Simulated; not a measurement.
# Mo2Al2B2, PBE: a self-consistent calculation at fixed positions

Program: an electronic-structure code (development build), plane waves with its own PAW datasets. The cell is strained, with displaced atoms. It was generated, and needn't be a real material.

## Input

Lengths are in Å, energies in eV and positions fractional. Keys for the starting density, mixing and convergence are left out.

```yaml
crystal:
  lattice:
    - [3.195656, -0.045079, 0.016979]
    - [1.695964, -6.898899, 0.052899]
    - [-0.016397, 0.019701, -3.134794]
  atoms:
    - { symbol: Mo, position: [0.099861, 0.822429, 0.740912] }
    - { symbol: Mo, position: [0.885554, 0.181985, 0.256174] }
    - { symbol: Al, position: [0.313703, 0.395339, 0.751958] }
    - { symbol: Al, position: [0.742007, 0.600889, 0.249186] }
    - { symbol: B, position: [0.427518, 0.081534, 0.755149] }
    - { symbol: B, position: [0.553441, 0.922763, 0.251285] }
kpoints:
  mp_grid: { grid: [6, 3, 6], shift: [0.5, 0.5, 0.5] }
magnetization:
  spin_polarized: false
scf:
  occupations: { method: fermi_dirac }
  lower_state_search: "off"
hamiltonian:
  pseudopotentials: { kind: paw }
  xc: pbe
basis:
  ecutwfc: 420
```

## Result

- Free energy: -11301.2327 eV per cell, -1883.5388 eV per atom (its zero depends on the PAW datasets)
- Energy extrapolated to zero smearing: -11301.2066 eV per cell
- Valence electrons: 40
- k-points at the start of the run: 54
- Spin: not polarised

Electrons near each atom are the smooth valence density's integral over a sphere (radii in Å: Mo 1.40, Al 1.40, B 1.15). The spheres may overlap, only waves up to 11 Å⁻¹ are summed, and the values aren't ionic charges.

| Atom | Electrons |
|---|---|
| Mo 1 | 13.01 |
| Mo 2 | 13.05 |
| Al 3 | 2.67 |
| Al 4 | 2.60 |
| B 5 | 3.23 |
| B 6 | 3.21 |

Long-wave Fourier components of the smooth valence density, as the integral over the cell of the density times exp(-iG·r), in electrons:

| h k l | d, Å | Re | Im |
|---|---|---|---|
| 0 1 0 | 6.874 | 11.5 | -0.25 |
| 0 2 0 | 3.437 | -8.96 | 0.28 |
| 0 0 1 | 3.135 | -0.74 | -0.01 |
| 1 1 0 | 3.131 | 11.1 | 0.43 |
| 1 0 0 | 3.092 | 9.56 | 0.47 |
| 0 1 -1 | 2.865 | 11.3 | -0.32 |
| 0 1 1 | 2.839 | -11.7 | 0.02 |
| 1 2 0 | 2.656 | -1.59 | -0.17 |
| 1 -1 0 | 2.587 | -3.98 | -0.37 |
| 0 2 -1 | 2.330 | 7.59 | -0.32 |
| 0 2 1 | 2.302 | -6.74 | 0.08 |
| 0 3 0 | 2.291 | -10.3 | 0.44 |
| 1 1 -1 | 2.230 | 4.26 | 0.12 |
| 1 0 -1 | 2.209 | -7.35 | -0.30 |

This state isn't known to be the ground state.
